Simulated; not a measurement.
# Sc5Os2C8, r2SCAN: a self-consistent calculation at fixed positions

Program: an electronic-structure code (development build), plane waves with its own PAW datasets. The cell is a crystal's, with a point defect. It was generated, and needn't be a real material.

## Input

Lengths are in Å, energies in eV and positions fractional. Keys for the starting density, mixing and convergence are left out.

```yaml
crystal:
  lattice:
    - [0.042118, 4.53857, -0.017762]
    - [6.503108, -2.209215, 0.02289]
    - [1.749636, 0.041677, -6.606608]
  atoms:
    - { symbol: Sc, position: [0.486266, 0.004725, 0.996771] }
    - { symbol: Sc, position: [0.498785, 0.009451, 0.501714] }
    - { symbol: Sc, position: [0.16537, 0.380483, 0.890797] }
    - { symbol: Sc, position: [0.205612, 0.379618, 0.403862] }
    - { symbol: Sc, position: [0.795369, 0.605219, 0.599441] }
    - { symbol: Os, position: [0.017902, 0.982467, 0.739204] }
    - { symbol: Os, position: [0.024981, 0.002151, 0.245833] }
    - { symbol: C, position: [0.804558, 0.25045, 0.701017] }
    - { symbol: C, position: [0.539522, 0.744505, 0.302109] }
    - { symbol: C, position: [0.20281, 0.745963, 0.314756] }
    - { symbol: C, position: [0.437277, 0.236867, 0.680392] }
    - { symbol: C, position: [0.525243, 0.730566, 0.827374] }
    - { symbol: C, position: [0.783006, 0.264294, 0.194052] }
    - { symbol: C, position: [0.480493, 0.268582, 0.161783] }
    - { symbol: C, position: [0.20451, 0.727573, 0.803037] }
kpoints:
  mp_grid: { grid: [4, 3, 3], shift: [0.0, 0.5, 0.5] }
magnetization:
  spin_polarized: false
scf:
  occupations: { method: fermi_dirac }
  lower_state_search: "off"
hamiltonian:
  pseudopotentials: { kind: paw }
  xc: r2scan
basis:
  ecutwfc: 500
```

## Result

- Free energy: -35513.3394 eV per cell, -2367.5560 eV per atom (its zero depends on the PAW datasets)
- Energy extrapolated to zero smearing: -35513.2430 eV per cell
- Valence electrons: 119
- k-points at the start of the run: 19
- Spin: not polarised

Electrons near each atom are the smooth valence density's integral over a sphere (radii in Å: Sc 1.40, Os 1.40, C 1.06). The spheres may overlap, only waves up to 11 Å⁻¹ are summed, and the values aren't ionic charges.

| Atom | Electrons |
|---|---|
| Sc 1 | 9.80 |
| Sc 2 | 9.87 |
| Sc 3 | 9.78 |
| Sc 4 | 9.65 |
| Sc 5 | 9.66 |
| Os 6 | 15.06 |
| Os 7 | 14.97 |
| C 8 | 3.88 |
| C 9 | 3.83 |
| C 10 | 3.91 |
| C 11 | 3.96 |
| C 12 | 3.95 |
| C 13 | 4.03 |
| C 14 | 4.06 |
| C 15 | 4.06 |

Long-wave Fourier components of the smooth valence density, as its integral over the cell times exp(-iG·r), in electrons:

| h k l | d, Å | Re | Im |
|---|---|---|---|
| 0 0 1 | 6.610 | -7.97 | 6.64 |
| 0 1 0 | 6.310 | 23.8 | -6.52 |
| 0 1 1 | 5.283 | 0.80 | -8.23 |
| 1 0 0 | 4.292 | 7.86 | -11.2 |
| 1 -1 0 | 4.249 | 7.42 | 1.68 |
| 0 1 -1 | 4.077 | 7.49 | 0.07 |
| 1 0 1 | 3.764 | -5.34 | -1.96 |
| 1 -1 -1 | 3.708 | -7.36 | 5.23 |
| 1 0 -1 | 3.455 | 1.55 | -7.08 |
| 1 -1 1 | 3.454 | -0.62 | 5.57 |
| 0 0 2 | 3.305 | -14.3 | 4.58 |
| 0 1 2 | 3.291 | -11.1 | -9.70 |
| 0 2 1 | 3.178 | 0.95 | 6.17 |
| 0 2 0 | 3.155 | 15.2 | 6.17 |

This state isn't known to be the ground state.
